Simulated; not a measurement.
# SnLaPd2, PBEsol: a self-consistent calculation at fixed positions

Program: an electronic-structure code (development build), plane waves with its own PAW datasets. The cell is a known structure type with other elements put in, then strained and with its atoms displaced. It was generated, and needn't be a real material.

## Input

Lengths are in Å, energies in eV and positions fractional. Keys for the starting density, mixing and convergence are left out.

```yaml
crystal:
  lattice:
    - [0.014949, 3.452194, 3.491336]
    - [3.384932, 0.010978, 3.495307]
    - [3.408855, 3.480088, -0.012945]
  atoms:
    - { symbol: Sn, position: [0.021125, 0.007182, 0.968916] }
    - { symbol: La, position: [0.534793, 0.485637, 0.487972] }
    - { symbol: Pd, position: [0.256854, 0.232472, 0.248868] }
    - { symbol: Pd, position: [0.745145, 0.76632, 0.753458] }
kpoints:
  mp_grid: { grid: [5, 5, 5], shift: [0.0, 0.0, 0.0] }
magnetization:
  spin_polarized: false
scf:
  occupations: { method: cold, width: 0.0725 }
  lower_state_search: "off"
hamiltonian:
  pseudopotentials: { kind: paw }
  xc: pbesol
basis:
  ecutwfc: 420
```

## Result

- Free energy: -25927.2542 eV per cell, -6481.8136 eV per atom (its zero depends on the PAW datasets)
- Energy extrapolated to zero smearing: -25927.2544 eV per cell
- Valence electrons: 61
- k-points at the start of the run: 63
- Spin: not polarised

Electrons near each atom are the smooth valence density's integral over a sphere (radii in Å: Sn 1.40, La 1.40, Pd 1.40). The spheres may overlap, only waves up to 11 Å⁻¹ are summed, and the values aren't ionic charges.

| Atom | Electrons |
|---|---|
| Sn 1 | 12.28 |
| La 2 | 8.36 |
| Pd 3 | 17.31 |
| Pd 4 | 17.31 |

Long-wave Fourier components of the smooth valence density, as its integral over the cell times exp(-iG·r), in electrons:

| h k l | d, Å | Re | Im |
|---|---|---|---|
| 0 0 1 | 4.008 | 4.26 | 1.48 |
| 1 1 1 | 3.988 | 1.70 | 0.52 |
| 0 1 0 | 3.970 | 7.02 | -0.98 |
| 1 0 0 | 3.964 | 3.08 | -0.02 |
| 1 1 0 | 3.500 | -11.9 | -2.23 |
| 1 0 1 | 3.461 | -11.8 | 0.20 |
| 0 1 1 | 3.389 | -11.6 | 2.25 |
| 0 1 -1 | 2.467 | 28.5 | -1.33 |
| 2 1 1 | 2.455 | 28.4 | -1.77 |
| 1 0 -1 | 2.438 | 27.8 | -2.83 |
| 1 1 2 | 2.435 | 28.0 | 1.12 |
| 1 2 1 | 2.432 | 27.9 | -0.20 |
| 1 -1 0 | 2.408 | 27.5 | -1.50 |
| 1 1 -1 | 2.108 | 4.42 | -1.69 |

This state isn't known to be the ground state.
